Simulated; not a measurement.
# Al4Cu2S8, a composed functional: a self-consistent calculation at fixed positions

Program: an electronic-structure code (development build), plane waves with its own PAW datasets. The cell is a known structure type with other elements put in, at an estimated volume. It was generated, and needn't be a real material.

## Input

Lengths are in Å, energies in eV and positions fractional. Keys for the starting density, mixing and convergence are left out.

```yaml
crystal:
  lattice:
    - [0.0, 4.99315055, 4.99315055]
    - [4.99315055, 0.0, 4.99315055]
    - [4.99315055, 4.99315055, 0.0]
  atoms:
    - { symbol: Al, position: [0.0, 0.0, 0.0] }
    - { symbol: Al, position: [0.5, 0.0, 0.0] }
    - { symbol: Al, position: [0.0, 0.0, 0.5] }
    - { symbol: Al, position: [0.0, 0.5, 0.0] }
    - { symbol: Cu, position: [0.375, 0.375, 0.375] }
    - { symbol: Cu, position: [0.625, 0.625, 0.625] }
    - { symbol: S, position: [0.235, 0.235, 0.235] }
    - { symbol: S, position: [0.205, 0.765, 0.765] }
    - { symbol: S, position: [0.235, 0.235, 0.795] }
    - { symbol: S, position: [0.765, 0.205, 0.765] }
    - { symbol: S, position: [0.795, 0.235, 0.235] }
    - { symbol: S, position: [0.765, 0.765, 0.765] }
    - { symbol: S, position: [0.235, 0.795, 0.235] }
    - { symbol: S, position: [0.765, 0.765, 0.205] }
kpoints:
  mp_grid: { grid: [3, 3, 3], shift: [0.0, 0.0, 0.0] }
magnetization:
  spin_polarized: false
scf:
  occupations: { method: cold, width: 0.1677 }
  lower_state_search: "off"
hamiltonian:
  pseudopotentials: { kind: paw }
  xc: { exchange: { slater: 0.51, rpbe: 0.49 }, correlation: pbe }
basis:
  ecutwfc: 420
```

## Result

- Free energy: -22270.3859 eV per cell, -1590.7418 eV per atom (its zero depends on the PAW datasets)
- Energy extrapolated to zero smearing: -22270.3878 eV per cell
- Valence electrons: 98
- k-points at the start of the run: 4
- Spin: not polarised

Electrons near each atom are the smooth valence density's integral over a sphere (radii in Å: Al 1.40, Cu 1.40, S 1.32). The spheres may overlap, only waves up to 11 Å⁻¹ are summed, and the values aren't ionic charges.

| Atom | Electrons |
|---|---|
| Al 1 | 2.59 |
| Al 2 | 2.59 |
| Al 3 | 2.59 |
| Al 4 | 2.59 |
| Cu 5 | 18.38 |
| Cu 6 | 18.38 |
| S 7 | 5.46 |
| S 8 | 5.46 |
| S 9 | 5.46 |
| S 10 | 5.46 |
| S 11 | 5.46 |
| S 12 | 5.46 |
| S 13 | 5.46 |
| S 14 | 5.46 |

Long-wave Fourier components of the smooth valence density, as its integral over the cell times exp(-iG·r), in electrons:

| h k l | d, Å | Re | Im |
|---|---|---|---|
| 0 1 0 | 5.766 | -15.5 | 0.00 |
| 1 0 0 | 5.766 | -15.5 | 0.00 |
| 1 1 1 | 5.766 | 15.5 | 0.00 |
| 0 0 1 | 5.766 | -15.5 | 0.00 |
| 1 -1 0 | 3.531 | 31.9 | 0.00 |
| 1 2 1 | 3.531 | -31.9 | 0.00 |
| 2 1 1 | 3.531 | -31.9 | 0.00 |
| 0 1 -1 | 3.531 | 31.9 | 0.00 |
| 1 0 -1 | 3.531 | 31.9 | 0.00 |
| 1 1 2 | 3.531 | -31.9 | 0.00 |
| 0 2 1 | 3.011 | 20.4 | 0.00 |
| 1 -1 1 | 3.011 | -20.4 | 0.00 |
| 1 -1 -1 | 3.011 | -20.4 | 0.00 |
| 2 0 1 | 3.011 | 20.4 | 0.00 |

This state isn't known to be the ground state.
